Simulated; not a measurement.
# FeGa, PBE: a self-consistent calculation at fixed positions

Program: an electronic-structure code (development build), plane waves with its own PAW datasets. The cell is a known structure type with other elements put in, then strained and with its atoms displaced. It was generated, and needn't be a real material.

## Input

Lengths are in Å, energies in eV and positions fractional. Keys for the starting density, mixing and convergence are left out.

```yaml
crystal:
  lattice:
    - [3.148437, 0.019749, 0.007897]
    - [0.019749, 3.053587, 0.089153]
    - [0.007897, 0.089153, 2.970805]
  atoms:
    - { symbol: Fe, position: [0.995103, 0.981449, 0.989226] }
    - { symbol: Ga, position: [0.483594, 0.498641, 0.505228] }
kpoints:
  mp_grid: { grid: [6, 6, 6], shift: [0.0, 0.5, 0.0] }
magnetization:
  spin_polarized: false
scf:
  occupations: { method: fermi_dirac }
  lower_state_search: "off"
hamiltonian:
  pseudopotentials: { kind: paw }
  xc: pbe
basis:
  ecutwfc: 420
```

## Result

- Free energy: -8263.2412 eV per cell, -4131.6206 eV per atom (its zero depends on the PAW datasets)
- Energy extrapolated to zero smearing: -8263.1823 eV per cell
- Valence electrons: 29
- k-points at the start of the run: 108
- Spin: not polarised

Electrons near each atom are the smooth valence density's integral over a sphere (radii in Å: Fe 1.40, Ga 1.40). The spheres may overlap, only waves up to 11 Å⁻¹ are summed, and the values aren't ionic charges.

| Atom | Electrons |
|---|---|
| Fe 1 | 15.61 |
| Ga 2 | 12.17 |

Long-wave Fourier components of the smooth valence density, as its integral over the cell times exp(-iG·r), in electrons:

| h k l | d, Å | Re | Im |
|---|---|---|---|
| 1 0 0 | 3.148 | 2.51 | -0.60 |
| 0 1 0 | 3.049 | 2.34 | 1.28 |
| 0 0 1 | 2.967 | 2.34 | 1.08 |
| 1 1 0 | 2.204 | 16.5 | 2.17 |
| 0 1 1 | 2.192 | 16.4 | 1.49 |
| 1 -1 0 | 2.177 | 16.4 | -0.08 |
| 1 0 1 | 2.164 | 16.3 | 1.40 |
| 1 0 -1 | 2.154 | 16.2 | 0.66 |
| 0 1 -1 | 2.066 | 15.7 | 0.71 |
| 1 1 1 | 1.810 | 1.04 | 1.12 |
| 1 -1 -1 | 1.789 | 1.12 | -1.95 |
| 1 1 -1 | 1.732 | 1.10 | -0.31 |
| 1 -1 1 | 1.723 | 1.05 | -0.51 |
| 2 0 0 | 1.574 | 11.9 | 1.55 |

This state isn't known to be the ground state.
